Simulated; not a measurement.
# Sc3SnSi, PBE with spin-orbit coupling: a self-consistent calculation at fixed positions

Program: an electronic-structure code (development build), plane waves with its own PAW datasets. The cell is a known structure type with other elements put in, at an estimated volume. It was generated, and needn't be a real material.

## Input

Lengths are in Å, energies in eV and positions fractional. Keys for the starting density, mixing and convergence are left out.

```yaml
crystal:
  lattice:
    - [4.755315, 0.0, 0.0]
    - [0.0, 4.755315, 0.0]
    - [0.0, 0.0, 4.755315]
  atoms:
    - { symbol: Sc, position: [0.0, 0.5, 0.5] }
    - { symbol: Sc, position: [0.5, 0.0, 0.5] }
    - { symbol: Sc, position: [0.5, 0.5, 0.0] }
    - { symbol: Sn, position: [0.0, 0.0, 0.0] }
    - { symbol: Si, position: [0.5, 0.5, 0.5] }
kpoints:
  mp_grid: { grid: [4, 4, 4], shift: [0.0, 0.0, 0.0] }
magnetization:
  noncollinear: true
  spin_orbit: true
scf:
  occupations: { method: cold, width: 0.0404 }
hamiltonian:
  pseudopotentials: { kind: paw_fr }
  xc: pbe
basis:
  ecutwfc: 420
```

## Result

- Free energy: -13071.4200 eV per cell, -2614.2840 eV per atom (its zero depends on the PAW datasets)
- Energy extrapolated to zero smearing: -13071.4192 eV per cell
- Valence electrons: 51
- k-points at the start of the run: 10
- Spin: spinor wavefunctions, with every site's spin moment under 0.01 μB

Electrons near each atom are the smooth valence density's integral over a sphere (radii in Å: Sc 1.40, Sn 1.40, Si 1.40). The spheres may overlap, only waves up to 11 Å⁻¹ are summed, and the values aren't ionic charges.

| Atom | Electrons |
|---|---|
| Sc 1 | 9.74 |
| Sc 2 | 9.74 |
| Sc 3 | 9.74 |
| Sn 4 | 12.22 |
| Si 5 | 4.21 |

Long-wave Fourier components of the smooth valence density, as its integral over the cell times exp(-iG·r), in electrons:

| h k l | d, Å | Re | Im |
|---|---|---|---|
| 0 0 1 | 4.755 | -0.14 | 0.00 |
| 0 1 0 | 4.755 | -0.14 | 0.00 |
| 1 0 0 | 4.755 | -0.14 | 0.00 |
| 0 1 1 | 3.362 | 3.71 | 0.00 |
| 0 1 -1 | 3.362 | 3.71 | 0.00 |
| 1 0 1 | 3.362 | 3.71 | 0.00 |
| 1 0 -1 | 3.362 | 3.71 | 0.00 |
| 1 1 0 | 3.362 | 3.71 | 0.00 |
| 1 -1 0 | 3.362 | 3.71 | 0.00 |
| 1 1 1 | 2.745 | 24.1 | 0.00 |
| 1 1 -1 | 2.745 | 24.1 | 0.00 |
| 1 -1 1 | 2.745 | 24.1 | 0.00 |
| 1 -1 -1 | 2.745 | 24.1 | 0.00 |
| 0 0 2 | 2.378 | 21.9 | 0.00 |

This state isn't known to be the ground state.
